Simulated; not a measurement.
# Al4C3Ge2Lu2Au2, PBE: a self-consistent calculation at fixed positions

Program: an electronic-structure code (development build), plane waves with its own PAW datasets. The cell is a stack of two films. It was generated, and needn't be a real material.

## Input

Lengths are in Å, energies in eV and positions fractional. Keys for the starting density, mixing and convergence are left out.

```yaml
crystal:
  lattice:
    - [8.149647, 0.026902, 0.08799]
    - [-0.877843, -3.823469, 0.004585]
    - [0.071926, -0.025699, 6.992131]
  atoms:
    - { symbol: Al, position: [0.287288, 0.058664, 0.239705] }
    - { symbol: Al, position: [0.032222, 0.409047, 0.14401] }
    - { symbol: C, position: [0.008929, 0.881981, 0.265975] }
    - { symbol: C, position: [0.285039, 0.51707, 0.116449] }
    - { symbol: Al, position: [0.783502, 0.76832, 0.292009] }
    - { symbol: Al, position: [0.501379, 0.610811, 0.074494] }
    - { symbol: C, position: [0.66246, 0.214538, 0.191944] }
    - { symbol: Ge, position: [0.543283, 0.793373, 0.818133] }
    - { symbol: Ge, position: [0.066119, 0.047406, 0.917925] }
    - { symbol: Lu, position: [0.850997, 0.438976, 0.85316] }
    - { symbol: Lu, position: [0.228382, 0.615293, 0.567317] }
    - { symbol: Au, position: [0.988753, 0.006378, 0.512072] }
    - { symbol: Au, position: [0.525885, 0.27666, 0.605346] }
kpoints:
  mp_grid: { grid: [3, 5, 3], shift: [0.0, 0.0, 0.5] }
magnetization:
  spin_polarized: false
scf:
  occupations: { method: fermi_dirac }
  lower_state_search: "off"
hamiltonian:
  pseudopotentials: { kind: paw }
  xc: pbe
basis:
  ecutwfc: 420
```

## Result

- Free energy: -67245.9860 eV per cell, -5172.7682 eV per atom (its zero depends on the PAW datasets)
- Energy extrapolated to zero smearing: -67245.8942 eV per cell
- Valence electrons: 140
- k-points at the start of the run: 23
- Spin: not polarised

Electrons near each atom are the smooth valence density's integral over a sphere (radii in Å: Al 1.40, C 1.06, Ge 1.40, Lu 1.40, Au 1.40). The spheres may overlap, only waves up to 11 Å⁻¹ are summed, and the values aren't ionic charges.

| Atom | Electrons |
|---|---|
| Al 1 | 2.38 |
| Al 2 | 2.91 |
| C 3 | 4.31 |
| C 4 | 3.94 |
| Al 5 | 2.73 |
| Al 6 | 3.29 |
| C 7 | 3.39 |
| Ge 8 | 13.43 |
| Ge 9 | 13.24 |
| Lu 10 | 23.06 |
| Lu 11 | 22.87 |
| Au 12 | 18.46 |
| Au 13 | 17.90 |

Long-wave Fourier components of the smooth valence density, as its integral over the cell times exp(-iG·r), in electrons:

| h k l | d, Å | Re | Im |
|---|---|---|---|
| 1 0 0 | 7.936 | 17.4 | -3.11 |
| 0 0 1 | 6.991 | -14.6 | 41.1 |
| 1 0 1 | 5.304 | -3.03 | 17.7 |
| 1 0 -1 | 5.189 | 11.8 | 25.6 |
| 2 0 0 | 3.968 | 18.9 | -4.07 |
| 0 1 0 | 3.821 | -8.27 | -1.22 |
| 1 -1 0 | 3.796 | -5.59 | 0.00 |
| 0 0 2 | 3.495 | 16.5 | 1.01 |
| 2 0 1 | 3.484 | -3.23 | 16.8 |
| 2 0 -1 | 3.418 | 1.27 | -1.61 |
| 0 1 1 | 3.363 | -1.44 | -16.8 |
| 0 1 -1 | 3.342 | -2.81 | 8.71 |
| 1 -1 1 | 3.340 | -0.82 | -14.2 |
| 1 -1 -1 | 3.331 | -2.07 | 10.4 |

This state isn't known to be the ground state.
